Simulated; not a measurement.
# Dy2F4, PBE: a self-consistent calculation at fixed positions

Program: an electronic-structure code (development build), plane waves with its own PAW datasets. The cell is a known structure type with other elements put in, then strained and with its atoms displaced. It was generated, and needn't be a real material.

## Input

Lengths are in Å, energies in eV and positions fractional. Keys for the starting density, mixing and convergence are left out.

```yaml
crystal:
  lattice:
    - [0.023295, 3.639798, 3.542906]
    - [3.678194, -0.069209, 3.63541]
    - [3.602599, 3.656708, 0.006386]
  atoms:
    - { symbol: Dy, position: [0.98895, 0.966682, 0.004083], spin: 5.0 }
    - { symbol: Dy, position: [0.277967, 0.254867, 0.246473], spin: -5.0 }
    - { symbol: F, position: [0.678922, 0.62365, 0.596583], spin: 0.0 }
    - { symbol: F, position: [0.11901, 0.584349, 0.677181], spin: 0.0 }
    - { symbol: F, position: [0.615584, 0.624718, 0.143939], spin: 0.0 }
    - { symbol: F, position: [0.606458, 0.128175, 0.631786], spin: 0.0 }
kpoints:
  mp_grid: { grid: [4, 4, 4], shift: [0.0, 0.5, 0.0] }
magnetization:
  spin_polarized: true
scf:
  occupations: { method: methfessel_paxton, width: 0.0279 }
hamiltonian:
  pseudopotentials: { kind: paw }
  xc: pbe
basis:
  ecutwfc: 420
```

## Result

- Free energy: -24445.5333 eV per cell, -4074.2555 eV per atom (its zero depends on the PAW datasets)
- Energy extrapolated to zero smearing: -24445.5333 eV per cell
- Valence electrons: 68
- k-points at the start of the run: 32
- Spin: collinear
- Total spin moment of the cell: about 0.0 μB

Electrons near each atom are the smooth valence density's integral over a sphere (radii in Å: Dy 1.40, F 0.96). The spheres may overlap, only waves up to 11 Å⁻¹ are summed, and the values aren't ionic charges. The spin moments are the program's own, from other spheres that don't overlap.

| Atom | Electrons | Spin moment, μB |
|---|---|---|
| Dy 1 | 17.74 | 4.23 |
| Dy 2 | 17.73 | -4.24 |
| F 3 | 6.62 | 0.00 |
| F 4 | 6.62 | 0.00 |
| F 5 | 6.62 | 0.00 |
| F 6 | 6.62 | 0.00 |

Long-wave Fourier components of the smooth valence density, as its integral over the cell times exp(-iG·r), in electrons:

| h k l | d, Å | Re | Im |
|---|---|---|---|
| 0 1 0 | 4.285 | 4.34 | -4.49 |
| 1 1 1 | 4.179 | 8.97 | 9.26 |
| 0 0 1 | 4.168 | 7.12 | -6.54 |
| 1 0 0 | 4.141 | 4.60 | -4.27 |
| 1 0 1 | 3.682 | 1.76 | 2.71 |
| 0 1 1 | 3.627 | 1.54 | 2.81 |
| 1 1 0 | 3.584 | -4.17 | 6.92 |
| 1 -1 0 | 2.602 | 22.5 | -4.25 |
| 0 1 -1 | 2.599 | 21.7 | 3.26 |
| 1 2 1 | 2.585 | 21.4 | 3.99 |
| 1 1 2 | 2.566 | 22.1 | -0.31 |
| 2 1 1 | 2.539 | 21.7 | 2.81 |
| 1 0 -1 | 2.516 | 21.7 | -5.45 |
| 1 -1 1 | 2.241 | 13.4 | -18.3 |

This state isn't known to be the ground state. An open f shell has many self-consistent states, and a run often ends in a higher one.
